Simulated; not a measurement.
# HAs, PBE: a self-consistent calculation at fixed positions

Program: an electronic-structure code (development build), plane waves with its own PAW datasets. The cell is a known structure type with other elements put in, then strained and with its atoms displaced. It was generated, and needn't be a real material.

## Input

Lengths are in Å, energies in eV and positions fractional. Keys for the starting density, mixing and convergence are left out.

```yaml
crystal:
  lattice:
    - [3.077377, -0.041316, 0.054535]
    - [-1.574469, 2.689008, 0.087352]
    - [0.053233, 0.129192, 2.96252]
  atoms:
    - { symbol: H, position: [0.055095, 0.052193, 0.062578] }
    - { symbol: As, position: [0.63755, 0.393897, 0.433022] }
kpoints:
  mp_grid: { grid: [7, 7, 6], shift: [0.5, 0.5, 0.0] }
magnetization:
  spin_polarized: false
scf:
  occupations: { method: fermi_dirac }
  lower_state_search: "off"
hamiltonian:
  pseudopotentials: { kind: paw }
  xc: pbe
basis:
  ecutwfc: 420
```

## Result

- Free energy: -4870.5008 eV per cell, -2435.2504 eV per atom (its zero depends on the PAW datasets)
- Energy extrapolated to zero smearing: -4870.4885 eV per cell
- Valence electrons: 16
- k-points at the start of the run: 148
- Spin: not polarised

Electrons near each atom are the smooth valence density's integral over a sphere (radii in Å: H 0.66, As 1.40). The spheres may overlap, only waves up to 11 Å⁻¹ are summed, and the values aren't ionic charges.

| Atom | Electrons |
|---|---|
| H 1 | 0.57 |
| As 2 | 13.80 |

Long-wave Fourier components of the smooth valence density, as its integral over the cell times exp(-iG·r), in electrons:

| h k l | d, Å | Re | Im |
|---|---|---|---|
| 0 0 1 | 2.953 | -8.43 | -4.28 |
| 1 -1 0 | 2.696 | 0.93 | -9.24 |
| 0 1 0 | 2.660 | -6.67 | -5.84 |
| 1 0 0 | 2.629 | -5.38 | 6.70 |
| 0 1 1 | 2.068 | 3.74 | 6.25 |
| 1 0 1 | 2.041 | 6.87 | -3.43 |
| 1 -1 -1 | 2.002 | 3.04 | 6.77 |
| 1 -1 1 | 1.980 | -2.79 | 6.12 |
| 0 1 -1 | 1.896 | 6.91 | 1.71 |
| 1 0 -1 | 1.894 | 2.25 | -6.45 |
| 1 -2 0 | 1.556 | 3.39 | 4.42 |
| 2 -1 0 | 1.538 | 4.10 | 3.50 |
| 1 1 0 | 1.517 | 5.27 | -1.15 |
| 0 0 2 | 1.476 | 3.46 | 3.59 |

This state isn't known to be the ground state.
